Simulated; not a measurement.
# Ga2F2Co2Sb2, PBEsol with spin-orbit coupling: a self-consistent calculation at fixed positions

Program: an electronic-structure code (development build), plane waves with its own PAW datasets. The cell is a known structure type with other elements put in, at an estimated volume. It was generated, and needn't be a real material.

## Input

Lengths are in Å, energies in eV and positions fractional. Keys for the starting density, mixing and convergence are left out.

```yaml
crystal:
  lattice:
    - [3.99956799, 0.0, 0.0]
    - [0.0, 3.99956799, 0.0]
    - [0.0, 0.0, 8.81215094]
  atoms:
    - { symbol: Ga, position: [0.75, 0.75, 0.35079] }
    - { symbol: Ga, position: [0.25, 0.25, 0.64921] }
    - { symbol: F, position: [0.25, 0.75, 0.5] }
    - { symbol: F, position: [0.75, 0.25, 0.5] }
    - { symbol: Co, position: [0.25, 0.75, 0.0], spin: 3, spin_axis: [0.0, 0.0, 1.0] }
    - { symbol: Co, position: [0.75, 0.25, 0.0], spin: 3, spin_axis: [0.0, 0.0, 1.0] }
    - { symbol: Sb, position: [0.25, 0.25, 0.16604] }
    - { symbol: Sb, position: [0.75, 0.75, 0.83396] }
kpoints:
  mp_grid: { grid: [5, 5, 2], shift: [0.5, 0.5, 0.5] }
magnetization:
  noncollinear: true
  spin_orbit: true
scf:
  occupations: { method: fermi_dirac, width: 0.0263 }
hamiltonian:
  pseudopotentials: { kind: paw_fr }
  xc: pbesol
basis:
  ecutwfc: 420
```

## Result

- Free energy: -32093.8482 eV per cell, -4011.7310 eV per atom (its zero depends on the PAW datasets)
- Energy extrapolated to zero smearing: -32093.8433 eV per cell
- Valence electrons: 104
- k-points at the start of the run: 6
- Spin: spinor wavefunctions, with every site's spin moment under 0.01 μB

Electrons near each atom are the smooth valence density's integral over a sphere (radii in Å: Ga 1.40, F 0.96, Co 1.39, Sb 1.40). The spheres may overlap, only waves up to 11 Å⁻¹ are summed, and the values aren't ionic charges.

| Atom | Electrons |
|---|---|
| Ga 1 | 11.58 |
| Ga 2 | 11.58 |
| F 3 | 6.62 |
| F 4 | 6.62 |
| Co 5 | 16.82 |
| Co 6 | 16.82 |
| Sb 7 | 13.31 |
| Sb 8 | 13.31 |

Long-wave Fourier components of the smooth valence density, as its integral over the cell times exp(-iG·r), in electrons:

| h k l | d, Å | Re | Im |
|---|---|---|---|
| 0 0 1 | 8.812 | 18.5 | 0.00 |
| 0 0 2 | 4.406 | 24.2 | 0.00 |
| 0 1 1 | 3.642 | -1.61 | 0.00 |
| 0 1 -1 | 3.642 | 1.61 | 0.00 |
| 1 0 1 | 3.642 | -1.61 | 0.00 |
| 1 0 -1 | 3.642 | 1.61 | 0.00 |
| 0 1 2 | 2.961 | -32.3 | 0.00 |
| 0 1 -2 | 2.961 | 32.3 | 0.00 |
| 1 0 2 | 2.961 | -32.3 | 0.00 |
| 1 0 -2 | 2.961 | 32.3 | 0.00 |
| 0 0 3 | 2.937 | 13.6 | 0.00 |
| 1 1 0 | 2.828 | 0.62 | 0.00 |
| 1 -1 0 | 2.828 | -0.62 | 0.00 |
| 1 1 1 | 2.693 | 15.3 | 0.00 |

This state isn't known to be the ground state.
